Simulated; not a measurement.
# Ta3Ge3, a composed functional: a self-consistent calculation at fixed positions

Program: an electronic-structure code (development build), plane waves with its own PAW datasets. The cell is a known structure type with other elements put in, at an estimated volume. It was generated, and needn't be a real material.

## Input

Lengths are in Å, energies in eV and positions fractional. Keys for the starting density, mixing and convergence are left out.

```yaml
crystal:
  lattice:
    - [5.728586, 0.0, 0.0]
    - [-2.864293, 4.961103, 0.0]
    - [0.0, 0.0, 3.209375]
  atoms:
    - { symbol: Ta, position: [0.3333, 0.6667, 0.5] }
    - { symbol: Ta, position: [0.6667, 0.3333, 0.5] }
    - { symbol: Ta, position: [0.0, 0.0, 0.0] }
    - { symbol: Ge, position: [0.3928, 0.0, 0.0] }
    - { symbol: Ge, position: [0.6072, 0.6072, 0.0] }
    - { symbol: Ge, position: [0.0, 0.3928, 0.0] }
kpoints:
  mp_grid: { grid: [4, 4, 6], shift: [0.0, 0.0, 0.5] }
magnetization:
  spin_polarized: false
scf:
  occupations: { method: fermi_dirac, width: 0.0129 }
  lower_state_search: "off"
hamiltonian:
  pseudopotentials: { kind: paw }
  xc:
    exchange: { pbe: { weight: 1.0, kappa: 0.817, mu: 0.2786 } }
    correlation: { pbe: { weight: 1.0, beta: 0.0654 } }
basis:
  ecutwfc: 420
```

## Result

- Free energy: -43005.9436 eV per cell, -7167.6573 eV per atom (its zero depends on the PAW datasets)
- Energy extrapolated to zero smearing: -43005.9411 eV per cell
- Valence electrons: 81
- k-points at the start of the run: 21
- Spin: not polarised

Electrons near each atom are the smooth valence density's integral over a sphere (radii in Å: Ta 1.40, Ge 1.40). The spheres may overlap, only waves up to 11 Å⁻¹ are summed, and the values aren't ionic charges.

| Atom | Electrons |
|---|---|
| Ta 1 | 11.91 |
| Ta 2 | 11.91 |
| Ta 3 | 11.65 |
| Ge 4 | 14.28 |
| Ge 5 | 14.28 |
| Ge 6 | 14.28 |

Long-wave Fourier components of the smooth valence density, as its integral over the cell times exp(-iG·r), in electrons:

| h k l | d, Å | Re | Im |
|---|---|---|---|
| 1 0 0 | 4.961 | -6.79 | 0.00 |
| 0 1 0 | 4.961 | -6.79 | 0.00 |
| 1 -1 0 | 4.961 | -6.80 | 0.00 |
| 0 0 1 | 3.209 | 23.2 | 0.00 |
| 1 1 0 | 2.864 | 6.09 | -21.1 |
| 1 -2 0 | 2.864 | 6.09 | -21.1 |
| 2 -1 0 | 2.864 | 6.09 | 21.1 |
| 0 1 1 | 2.695 | 6.43 | 0.00 |
| 0 1 -1 | 2.695 | 6.43 | 0.00 |
| 1 0 1 | 2.695 | 6.43 | 0.00 |
| 1 0 -1 | 2.695 | 6.43 | 0.00 |
| 1 -1 1 | 2.695 | 6.43 | 0.00 |
| 1 -1 -1 | 2.695 | 6.43 | 0.00 |
| 2 0 0 | 2.481 | 12.4 | 0.00 |

This state isn't known to be the ground state.
